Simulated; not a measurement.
# SiFe3Dy, r2SCAN: a self-consistent calculation at fixed positions

Program: an electronic-structure code (development build), plane waves with its own PAW datasets. The cell is a known structure type with other elements put in, at an estimated volume. It was generated, and needn't be a real material.

## Input

Lengths are in Å, energies in eV and positions fractional. Keys for the starting density, mixing and convergence are left out.

```yaml
crystal:
  lattice:
    - [4.18956233, 0.0, 0.0]
    - [0.0, 4.18956233, 0.0]
    - [0.0, 0.0, 4.18956233]
  atoms:
    - { symbol: Si, position: [0.5, 0.5, 0.5] }
    - { symbol: Fe, position: [0.0, 0.5, 0.5], spin: 4.0 }
    - { symbol: Fe, position: [0.5, 0.0, 0.5], spin: 4.0 }
    - { symbol: Fe, position: [0.5, 0.5, 0.0], spin: 4.0 }
    - { symbol: Dy, position: [0.0, 0.0, 0.0], spin: 5.0 }
kpoints:
  mp_grid: { grid: [4, 4, 4], shift: [0.0, 0.0, 0.0] }
magnetization:
  spin_polarized: true
scf:
  occupations: { method: cold, width: 0.0147 }
hamiltonian:
  pseudopotentials: { kind: paw }
  xc: r2scan
basis:
  ecutwfc: 500
```

## Result

- Free energy: -24713.0026 eV per cell, -4942.6005 eV per atom (its zero depends on the PAW datasets)
- Energy extrapolated to zero smearing: -24713.0026 eV per cell
- Valence electrons: 72
- k-points at the start of the run: 36 (the crystal's symmetry wasn't imposed)
- Spin: collinear
- Total spin moment of the cell: about 10.6 μB

Electrons near each atom are the smooth valence density's integral over a sphere (radii in Å: Si 1.40, Fe 1.40, Dy 1.40). The spheres may overlap, only waves up to 11 Å⁻¹ are summed, and the values aren't ionic charges. The spin moments are the program's own, from other spheres that don't overlap.

| Atom | Electrons | Spin moment, μB |
|---|---|---|
| Si 1 | 5.24 | -0.09 |
| Fe 2 | 16.03 | 2.02 |
| Fe 3 | 16.01 | 2.15 |
| Fe 4 | 16.01 | 2.14 |
| Dy 5 | 17.79 | 4.70 |

Long-wave Fourier components of the smooth valence density, as its integral over the cell times exp(-iG·r), in electrons:

| h k l | d, Å | Re | Im |
|---|---|---|---|
| 0 0 1 | 4.190 | -0.28 | 0.00 |
| 0 1 0 | 4.190 | -0.28 | 0.00 |
| 1 0 0 | 4.190 | -0.24 | 0.00 |
| 0 1 1 | 2.962 | 2.15 | 0.00 |
| 0 1 -1 | 2.962 | 2.15 | 0.00 |
| 1 0 1 | 2.962 | 2.13 | 0.00 |
| 1 0 -1 | 2.962 | 2.13 | 0.00 |
| 1 1 0 | 2.962 | 2.12 | 0.00 |
| 1 -1 0 | 2.962 | 2.12 | 0.00 |
| 1 1 1 | 2.419 | 39.6 | 0.00 |
| 1 1 -1 | 2.419 | 39.6 | 0.00 |
| 1 -1 1 | 2.419 | 39.6 | 0.00 |
| 1 -1 -1 | 2.419 | 39.6 | 0.00 |
| 0 0 2 | 2.095 | 35.4 | 0.00 |

A later search on this cell and these settings reached a state 7.1 meV per atom lower, so the state above isn't the ground state. An open f shell has many self-consistent states, and a run often ends in a higher one.
